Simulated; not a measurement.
# Ru3TmB2, r2SCAN: a self-consistent calculation at fixed positions

Program: an electronic-structure code (development build), plane waves with its own PAW datasets. The cell is strained, with displaced atoms. It was generated, and needn't be a real material.

## Input

Lengths are in Å, energies in eV and positions fractional. Keys for the starting density, mixing and convergence are left out.

```yaml
crystal:
  lattice:
    - [2.709221, 4.692181, 0.004778]
    - [-2.748954, 4.715121, 0.019254]
    - [-0.007984, 0.007653, 2.975739]
  atoms:
    - { symbol: Ru, position: [0.509607, 0.494997, 0.509522] }
    - { symbol: Ru, position: [0.504765, 0.019201, 0.483125] }
    - { symbol: Ru, position: [0.024879, 0.48184, 0.534425] }
    - { symbol: Tm, position: [0.997708, 0.992608, 0.004104] }
    - { symbol: B, position: [0.313343, 0.342607, 0.975761] }
    - { symbol: B, position: [0.673807, 0.681107, 0.009214] }
kpoints:
  mp_grid: { grid: [4, 4, 6], shift: [0.0, 0.5, 0.5] }
magnetization:
  spin_polarized: false
scf:
  occupations: { method: fermi_dirac }
  lower_state_search: standard
hamiltonian:
  pseudopotentials: { kind: paw }
  xc: r2scan
basis:
  ecutwfc: 500
```

## Result

- Free energy: -30909.2198 eV per cell, -5151.5366 eV per atom (its zero depends on the PAW datasets)
- Energy extrapolated to zero smearing: -30909.0316 eV per cell
- Valence electrons: 77
- k-points at the start of the run: 48
- Spin: not polarised

Electrons near each atom are the smooth valence density's integral over a sphere (radii in Å: Ru 1.40, Tm 1.40, B 1.15). The spheres may overlap, only waves up to 11 Å⁻¹ are summed, and the values aren't ionic charges.

| Atom | Electrons |
|---|---|
| Ru 1 | 15.53 |
| Ru 2 | 15.65 |
| Ru 3 | 15.81 |
| Tm 4 | 20.99 |
| B 5 | 3.55 |
| B 6 | 3.09 |

Long-wave Fourier components of the smooth valence density, as its integral over the cell times exp(-iG·r), in electrons:

| h k l | d, Å | Re | Im |
|---|---|---|---|
| 0 1 0 | 4.738 | 4.20 | -2.40 |
| 1 0 0 | 4.704 | 4.36 | -0.66 |
| 1 1 0 | 4.704 | 3.90 | 3.39 |
| 0 0 1 | 2.976 | -10.1 | 1.38 |
| 1 -1 0 | 2.729 | 8.53 | 0.60 |
| 1 2 0 | 2.729 | 8.43 | 4.33 |
| 2 1 0 | 2.709 | 8.18 | 2.15 |
| 0 1 1 | 2.528 | 21.4 | -0.68 |
| 1 1 1 | 2.521 | 20.5 | -1.25 |
| 1 0 -1 | 2.517 | 20.9 | -1.04 |
| 1 0 1 | 2.512 | 21.9 | 2.36 |
| 0 1 -1 | 2.512 | 20.6 | 6.33 |
| 1 1 -1 | 2.509 | 20.6 | 0.43 |
| 0 2 0 | 2.369 | 34.2 | 1.76 |

This state isn't known to be the ground state.
